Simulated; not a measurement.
# Au7Sn2Cs4, r2SCAN: a self-consistent calculation at fixed positions

Program: an electronic-structure code (development build), plane waves with its own PAW datasets. The cell is strained, with displaced atoms. It was generated, and needn't be a real material.

## Input

Lengths are in Å, energies in eV and positions fractional. Keys for the starting density, mixing and convergence are left out.

```yaml
crystal:
  lattice:
    - [6.74776, 0.051342, -0.093643]
    - [-3.329416, 5.971857, 0.01336]
    - [-3.492385, 1.91849, 9.724711]
  atoms:
    - { symbol: Au, position: [0.803856, 0.210443, 0.775261] }
    - { symbol: Au, position: [0.778612, 0.806645, 0.762088] }
    - { symbol: Au, position: [0.185862, 0.185396, 0.776163] }
    - { symbol: Au, position: [0.193094, 0.759993, 0.22844] }
    - { symbol: Au, position: [0.808012, 0.811691, 0.233905] }
    - { symbol: Au, position: [0.204728, 0.195325, 0.231354] }
    - { symbol: Au, position: [0.997602, 0.012752, 0.993116] }
    - { symbol: Sn, position: [0.467713, 0.552183, 0.358289] }
    - { symbol: Sn, position: [0.549551, 0.456006, 0.645635] }
    - { symbol: Cs, position: [0.184764, 0.814238, 0.566871] }
    - { symbol: Cs, position: [0.824147, 0.207426, 0.436926] }
    - { symbol: Cs, position: [0.309861, 0.681126, 0.956832] }
    - { symbol: Cs, position: [0.680113, 0.307891, 0.049606] }
kpoints:
  mp_grid: { grid: [3, 3, 2], shift: [0.0, 0.0, 0.5] }
magnetization:
  spin_polarized: false
scf:
  occupations: { method: fermi_dirac }
  lower_state_search: "off"
hamiltonian:
  pseudopotentials: { kind: paw }
  xc: r2scan
basis:
  ecutwfc: 500
```

## Result

- Free energy: -126970.5135 eV per cell, -9766.9626 eV per atom (its zero depends on the PAW datasets)
- Energy extrapolated to zero smearing: -126970.4728 eV per cell
- Valence electrons: 197
- k-points at the start of the run: 9
- Spin: not polarised

Electrons near each atom are the smooth valence density's integral over a sphere (radii in Å: Au 1.40, Sn 1.40, Cs 1.40). The spheres may overlap, only waves up to 11 Å⁻¹ are summed, and the values aren't ionic charges.

| Atom | Electrons |
|---|---|
| Au 1 | 18.00 |
| Au 2 | 17.95 |
| Au 3 | 17.95 |
| Au 4 | 17.88 |
| Au 5 | 17.92 |
| Au 6 | 17.89 |
| Au 7 | 17.97 |
| Sn 8 | 12.40 |
| Sn 9 | 12.36 |
| Cs 10 | 6.69 |
| Cs 11 | 6.69 |
| Cs 12 | 6.69 |
| Cs 13 | 6.69 |

Long-wave Fourier components of the smooth valence density, as the integral over the cell of the density times exp(-iG·r), in electrons:

| h k l | d, Å | Re | Im |
|---|---|---|---|
| 0 0 1 | 9.686 | 16.0 | 0.70 |
| 0 1 0 | 5.886 | 22.5 | -0.70 |
| 1 0 0 | 5.765 | 25.3 | 1.90 |
| 1 -1 -1 | 5.748 | 15.7 | 0.98 |
| 1 0 -1 | 5.537 | 53.8 | -1.23 |
| 0 1 1 | 5.522 | 54.0 | 0.74 |
| 1 -1 0 | 5.386 | 54.9 | 5.23 |
| 0 0 2 | 4.843 | -63.6 | 2.24 |
| 0 1 -1 | 4.650 | -3.36 | -7.06 |
| 1 -1 -2 | 4.594 | -8.44 | -4.43 |
| 1 0 1 | 4.523 | -3.89 | -2.13 |
| 1 0 -2 | 4.209 | -5.08 | -3.19 |
| 0 1 2 | 4.151 | -0.83 | -0.65 |
| 1 -1 1 | 4.083 | -1.07 | 4.06 |

This state isn't known to be the ground state.
